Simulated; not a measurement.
# Li3SmHg2, PBE: a self-consistent calculation at fixed positions

Program: an electronic-structure code (development build), plane waves with its own PAW datasets. The cell is a known structure type with other elements put in, at an estimated volume. It was generated, and needn't be a real material.

## Input

Lengths are in Å, energies in eV and positions fractional. Keys for the starting density, mixing and convergence are left out.

```yaml
crystal:
  lattice:
    - [2.254082, 3.90418, 0.0]
    - [-2.254082, 3.90418, 0.0]
    - [0.0, 0.0, 7.153521]
  atoms:
    - { symbol: Li, position: [0.3333, 0.3334, 0.648] }
    - { symbol: Li, position: [0.6667, 0.6666, 0.352] }
    - { symbol: Li, position: [0.0, 0.0, 0.5] }
    - { symbol: Sm, position: [0.0, 0.0, 0.0] }
    - { symbol: Hg, position: [0.3333, 0.3334, 0.24792] }
    - { symbol: Hg, position: [0.6667, 0.6666, 0.75208] }
kpoints:
  mp_grid: { grid: [5, 5, 3], shift: [0.0, 0.0, 0.5] }
magnetization:
  spin_polarized: false
scf:
  occupations: { method: gaussian, width: 0.0733 }
  lower_state_search: "off"
hamiltonian:
  pseudopotentials: { kind: paw }
  xc: pbe
basis:
  ecutwfc: 420
```

## Result

- Free energy: -36482.3564 eV per cell, -6080.3927 eV per atom (its zero depends on the PAW datasets)
- Energy extrapolated to zero smearing: -36482.3037 eV per cell
- Valence electrons: 65
- k-points at the start of the run: 24
- Spin: not polarised

Electrons near each atom are the smooth valence density's integral over a sphere (radii in Å: Li 1.40, Sm 1.40, Hg 1.40). The spheres may overlap, only waves up to 11 Å⁻¹ are summed, and the values aren't ionic charges.

| Atom | Electrons |
|---|---|
| Li 1 | 2.78 |
| Li 2 | 2.78 |
| Li 3 | 2.61 |
| Sm 4 | 13.64 |
| Hg 5 | 18.67 |
| Hg 6 | 18.67 |

Long-wave Fourier components of the smooth valence density, as its integral over the cell times exp(-iG·r), in electrons:

| h k l | d, Å | Re | Im |
|---|---|---|---|
| 0 0 1 | 7.154 | 8.64 | 0.00 |
| 0 1 0 | 3.904 | -4.30 | 0.00 |
| 1 0 0 | 3.904 | -4.29 | 0.00 |
| 1 1 0 | 3.904 | -4.29 | 0.00 |
| 0 0 2 | 3.577 | -17.5 | 0.00 |
| 0 1 1 | 3.427 | -12.4 | 0.00 |
| 0 1 -1 | 3.427 | 29.8 | 0.00 |
| 1 0 1 | 3.427 | -12.4 | 0.00 |
| 1 0 -1 | 3.427 | 29.8 | 0.00 |
| 1 1 1 | 3.427 | 29.8 | 0.00 |
| 1 1 -1 | 3.427 | -12.4 | 0.00 |
| 0 1 2 | 2.637 | 17.5 | 0.00 |
| 0 1 -2 | 2.637 | 24.2 | 0.00 |
| 1 0 2 | 2.637 | 17.5 | 0.00 |

This state isn't known to be the ground state.
